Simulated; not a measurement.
# NbO6Ba2Tb, PBE: a self-consistent calculation at fixed positions

Program: an electronic-structure code (development build), plane waves with its own PAW datasets. The cell is a slab in vacuum. It was generated, and needn't be a real material.

## Input

Lengths are in Å, energies in eV and positions fractional. Keys for the starting density, mixing and convergence are left out.

```yaml
crystal:
  lattice:
    - [5.978252, 0.0, 0.0]
    - [2.532807, -9.9735, 0.0]
    - [0.0, 0.0, 14.994828]
  atoms:
    - { symbol: Nb, position: [0.472412, 0.460926, 0.013743] }
    - { symbol: O, position: [0.080229, 0.853978, 0.147136] }
    - { symbol: O, position: [0.141718, 0.573842, 0.055867] }
    - { symbol: O, position: [0.613337, 0.606649, 0.055246] }
    - { symbol: O, position: [0.522779, 0.894921, 0.141106] }
    - { symbol: Ba, position: [0.651645, 0.108571, 0.065865] }
    - { symbol: Ba, position: [0.019204, 0.368964, 0.137681] }
    - { symbol: O, position: [0.139891, 0.095457, 0.069934] }
    - { symbol: O, position: [0.534787, 0.380304, 0.134634] }
    - { symbol: Tb, position: [0.844686, 0.720504, 0.096457] }
kpoints:
  mp_grid: { grid: [3, 2, 1], shift: [0.0, 0.0, 0.0] }
magnetization:
  spin_polarized: false
scf:
  occupations: { method: fermi_dirac }
  lower_state_search: "off"
hamiltonian:
  pseudopotentials: { kind: paw }
  xc: pbe
basis:
  ecutwfc: 420
```

## Result

- Free energy: -29791.3388 eV per cell, -2979.1339 eV per atom (its zero depends on the PAW datasets)
- Energy extrapolated to zero smearing: -29790.8419 eV per cell
- Valence electrons: 88
- k-points at the start of the run: 4
- Spin: not polarised

Electrons near each atom are the smooth valence density's integral over a sphere (radii in Å: Nb 1.40, O 0.95, Ba 1.40, Tb 1.40). The spheres may overlap, only waves up to 11 Å⁻¹ are summed, and the values aren't ionic charges.

| Atom | Electrons |
|---|---|
| Nb 1 | 11.35 |
| O 2 | 5.30 |
| O 3 | 5.61 |
| O 4 | 5.61 |
| O 5 | 5.34 |
| Ba 6 | 7.31 |
| Ba 7 | 7.34 |
| O 8 | 5.33 |
| O 9 | 5.56 |
| Tb 10 | 17.03 |

Long-wave Fourier components of the smooth valence density, as its integral over the cell times exp(-iG·r), in electrons:

| h k l | d, Å | Re | Im |
|---|---|---|---|
| 0 0 1 | 14.995 | 70.5 | -43.2 |
| 0 1 0 | 9.973 | -14.7 | 10.1 |
| 0 1 1 | 8.304 | -6.77 | 9.91 |
| 0 1 -1 | 8.304 | -21.4 | 5.47 |
| 0 0 2 | 7.497 | 30.6 | -61.3 |
| 0 1 2 | 5.993 | -1.05 | 5.77 |
| 0 1 -2 | 5.993 | -23.8 | -2.43 |
| 1 0 0 | 5.794 | -1.72 | 10.1 |
| 1 1 0 | 5.651 | -4.19 | 9.27 |
| 1 0 1 | 5.405 | 2.47 | 4.01 |
| 1 0 -1 | 5.405 | -9.34 | 12.5 |
| 1 1 1 | 5.288 | 0.84 | 15.2 |
| 1 1 -1 | 5.288 | -4.62 | 1.80 |
| 0 0 3 | 4.998 | -5.45 | -49.9 |

This state isn't known to be the ground state.
